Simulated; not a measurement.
# PbTiO3, BLYP: a self-consistent calculation at fixed positions

Program: an electronic-structure code (development build), plane waves with its own PAW datasets. The cell is strained, with displaced atoms. It was generated, and needn't be a real material.

## Input

Lengths are in Å, energies in eV and positions fractional. Keys for the starting density, mixing and convergence are left out.

```yaml
crystal:
  lattice:
    - [3.89345, 0.008643, -0.042575]
    - [0.008643, 4.115429, 0.017441]
    - [-0.042575, 0.017441, 3.891415]
  atoms:
    - { symbol: Pb, position: [0.020053, 0.994274, 0.954232] }
    - { symbol: Ti, position: [0.488883, 0.491335, 0.476959] }
    - { symbol: O, position: [0.030642, 0.536061, 0.50283] }
    - { symbol: O, position: [0.47092, 0.014927, 0.479] }
    - { symbol: O, position: [0.519557, 0.46155, 0.973235] }
kpoints:
  mp_grid: { grid: [5, 5, 5], shift: [0.5, 0.5, 0.5] }
magnetization:
  spin_polarized: false
scf:
  occupations: { method: fermi_dirac }
  lower_state_search: "off"
hamiltonian:
  pseudopotentials: { kind: paw }
  xc: blyp
basis:
  ecutwfc: 420
```

## Result

- Free energy: -16152.6394 eV per cell, -3230.5279 eV per atom (its zero depends on the PAW datasets)
- Energy extrapolated to zero smearing: -16152.6394 eV per cell
- Valence electrons: 44
- k-points at the start of the run: 63
- Spin: not polarised

Electrons near each atom are the smooth valence density's integral over a sphere (radii in Å: Pb 1.40, Ti 1.40, O 0.95). The spheres may overlap, only waves up to 11 Å⁻¹ are summed, and the values aren't ionic charges.

| Atom | Electrons |
|---|---|
| Pb 1 | 11.81 |
| Ti 2 | 11.97 |
| O 3 | 5.75 |
| O 4 | 5.68 |
| O 5 | 5.72 |

Long-wave Fourier components of the smooth valence density, as the integral over the cell of the density times exp(-iG·r), in electrons:

| h k l | d, Å | Re | Im |
|---|---|---|---|
| 0 1 0 | 4.115 | -4.11 | -0.71 |
| 1 0 0 | 3.893 | -4.41 | -3.05 |
| 0 0 1 | 3.891 | -4.68 | 1.66 |
| 0 1 1 | 2.840 | 9.25 | 0.62 |
| 1 1 0 | 2.834 | 9.80 | 2.18 |
| 1 -1 0 | 2.822 | 9.25 | -3.89 |
| 0 1 -1 | 2.815 | 9.22 | -2.57 |
| 1 0 -1 | 2.783 | 8.97 | -1.01 |
| 1 0 1 | 2.722 | 8.75 | 4.52 |
| 1 -1 -1 | 2.308 | 9.66 | -2.76 |
| 1 1 -1 | 2.302 | 9.97 | -3.66 |
| 1 1 1 | 2.280 | 10.0 | -0.19 |
| 1 -1 1 | 2.261 | 10.1 | 0.55 |
| 0 2 0 | 2.058 | 18.3 | 0.35 |

This state isn't known to be the ground state.
